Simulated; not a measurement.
# Tl2Ti2P2S10, r2SCAN: a self-consistent calculation at fixed positions

Program: an electronic-structure code (development build), plane waves with its own PAW datasets. The cell is disordered. It was generated, and needn't be a real material.

## Input

Lengths are in Å, energies in eV and positions fractional. Keys for the starting density, mixing and convergence are left out.

```yaml
crystal:
  lattice:
    - [6.501062, -0.996668, -0.318279]
    - [0.777719, 8.58706, -0.457789]
    - [0.021886, 1.433435, 6.741533]
  atoms:
    - { symbol: Tl, position: [0.566226, 0.366413, 0.103309] }
    - { symbol: Tl, position: [0.334448, 0.911483, 0.876155] }
    - { symbol: Ti, position: [0.816223, 0.031586, 0.322488] }
    - { symbol: Ti, position: [0.224452, 0.281507, 0.747437] }
    - { symbol: P, position: [0.639838, 0.169635, 0.664447] }
    - { symbol: P, position: [0.564272, 0.467026, 0.498451] }
    - { symbol: S, position: [0.130135, 0.443478, 0.098751] }
    - { symbol: S, position: [0.208634, 0.573714, 0.429936] }
    - { symbol: S, position: [0.019649, 0.763706, 0.612228] }
    - { symbol: S, position: [0.905716, 0.362349, 0.410891] }
    - { symbol: S, position: [0.632173, 0.710456, 0.133941] }
    - { symbol: S, position: [0.036879, 0.780278, 0.165407] }
    - { symbol: S, position: [0.879455, 0.948126, 0.842294] }
    - { symbol: S, position: [0.393817, 0.86199, 0.35753] }
    - { symbol: S, position: [0.581179, 0.685476, 0.739706] }
    - { symbol: S, position: [0.855498, 0.465109, 0.790489] }
kpoints:
  mp_grid: { grid: [3, 2, 3], shift: [0.0, 0.5, 0.0] }
magnetization:
  spin_polarized: false
scf:
  occupations: { method: fermi_dirac }
  lower_state_search: "off"
hamiltonian:
  pseudopotentials: { kind: paw }
  xc: r2scan
basis:
  ecutwfc: 500
```

## Result

- Free energy: -38490.7494 eV per cell, -2405.6718 eV per atom (its zero depends on the PAW datasets)
- Energy extrapolated to zero smearing: -38490.4942 eV per cell
- Valence electrons: 120
- k-points at the start of the run: 9
- Spin: not polarised

Electrons near each atom are the smooth valence density's integral over a sphere (radii in Å: Tl 1.40, Ti 1.40, P 1.39, S 1.32). The spheres may overlap, only waves up to 11 Å⁻¹ are summed, and the values aren't ionic charges.

| Atom | Electrons |
|---|---|
| Tl 1 | 11.19 |
| Tl 2 | 11.17 |
| Ti 3 | 10.18 |
| Ti 4 | 10.24 |
| P 5 | 4.02 |
| P 6 | 4.10 |
| S 7 | 5.02 |
| S 8 | 5.07 |
| S 9 | 4.97 |
| S 10 | 5.08 |
| S 11 | 4.99 |
| S 12 | 5.01 |
| S 13 | 5.02 |
| S 14 | 4.97 |
| S 15 | 4.99 |
| S 16 | 5.01 |

Long-wave Fourier components of the smooth valence density, as its integral over the cell times exp(-iG·r), in electrons:

| h k l | d, Å | Re | Im |
|---|---|---|---|
| 0 1 0 | 8.520 | -3.47 | 1.87 |
| 0 0 1 | 6.793 | 3.94 | 3.29 |
| 1 0 0 | 6.558 | -2.42 | 1.75 |
| 0 1 1 | 5.753 | 3.45 | 3.65 |
| 1 -1 0 | 5.322 | -1.17 | 0.23 |
| 1 1 0 | 5.080 | 6.14 | 2.42 |
| 0 1 -1 | 4.958 | -1.97 | -1.86 |
| 1 0 -1 | 4.886 | -21.0 | -3.63 |
| 1 0 1 | 4.567 | 4.52 | -4.22 |
| 1 -1 -1 | 4.531 | -1.83 | -15.3 |
| 0 2 0 | 4.260 | 1.20 | 24.9 |
| 1 1 1 | 4.145 | 10.1 | -20.6 |
| 1 1 -1 | 3.996 | -14.3 | 8.88 |
| 1 -1 1 | 3.915 | 10.3 | -6.18 |

This state isn't known to be the ground state.
